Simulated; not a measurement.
# Mg2Sb2Ca, PBE: a self-consistent calculation at fixed positions

Program: an electronic-structure code (development build), plane waves with its own PAW datasets. The cell is a known structure type with other elements put in, at an estimated volume. It was generated, and needn't be a real material.

## Input

Lengths are in Å, energies in eV and positions fractional. Keys for the starting density, mixing and convergence are left out.

```yaml
crystal:
  lattice:
    - [2.256223, 3.90789, 0.0]
    - [-2.256223, 3.90789, 0.0]
    - [0.0, 0.0, 7.373854]
  atoms:
    - { symbol: Mg, position: [0.3333, 0.3334, 0.6297] }
    - { symbol: Mg, position: [0.6667, 0.6666, 0.3703] }
    - { symbol: Sb, position: [0.3333, 0.3334, 0.2387] }
    - { symbol: Sb, position: [0.6667, 0.6666, 0.7613] }
    - { symbol: Ca, position: [0.0, 0.0, 0.0] }
kpoints:
  mp_grid: { grid: [5, 5, 3], shift: [0.0, 0.0, 0.0] }
magnetization:
  spin_polarized: false
scf:
  occupations: { method: fermi_dirac }
  lower_state_search: "off"
hamiltonian:
  pseudopotentials: { kind: paw }
  xc: pbe
basis:
  ecutwfc: 420
```

## Result

- Free energy: -18636.8356 eV per cell, -3727.3671 eV per atom (its zero depends on the PAW datasets)
- Energy extrapolated to zero smearing: -18636.8348 eV per cell
- Valence electrons: 60
- k-points at the start of the run: 24
- Spin: not polarised

Electrons near each atom are the smooth valence density's integral over a sphere (radii in Å: Mg 1.40, Sb 1.40, Ca 1.40). The spheres may overlap, only waves up to 11 Å⁻¹ are summed, and the values aren't ionic charges.

| Atom | Electrons |
|---|---|
| Mg 1 | 8.99 |
| Mg 2 | 8.99 |
| Sb 3 | 13.35 |
| Sb 4 | 13.35 |
| Ca 5 | 8.47 |

Long-wave Fourier components of the smooth valence density, as its integral over the cell times exp(-iG·r), in electrons:

| h k l | d, Å | Re | Im |
|---|---|---|---|
| 0 0 1 | 7.374 | -1.92 | 0.00 |
| 0 1 0 | 3.908 | -12.0 | 0.00 |
| 1 1 0 | 3.908 | -11.9 | 0.00 |
| 1 0 0 | 3.908 | -11.9 | 0.00 |
| 0 0 2 | 3.687 | -15.1 | 0.00 |
| 0 1 1 | 3.453 | 2.88 | 0.00 |
| 0 1 -1 | 3.453 | 18.5 | 0.00 |
| 1 1 1 | 3.453 | 18.5 | 0.00 |
| 1 1 -1 | 3.453 | 2.87 | 0.00 |
| 1 0 1 | 3.453 | 2.87 | 0.00 |
| 1 0 -1 | 3.453 | 18.5 | 0.00 |
| 0 1 2 | 2.682 | -0.14 | 0.00 |
| 0 1 -2 | 2.682 | 27.0 | 0.00 |
| 1 0 2 | 2.682 | -0.15 | 0.00 |

This state isn't known to be the ground state.
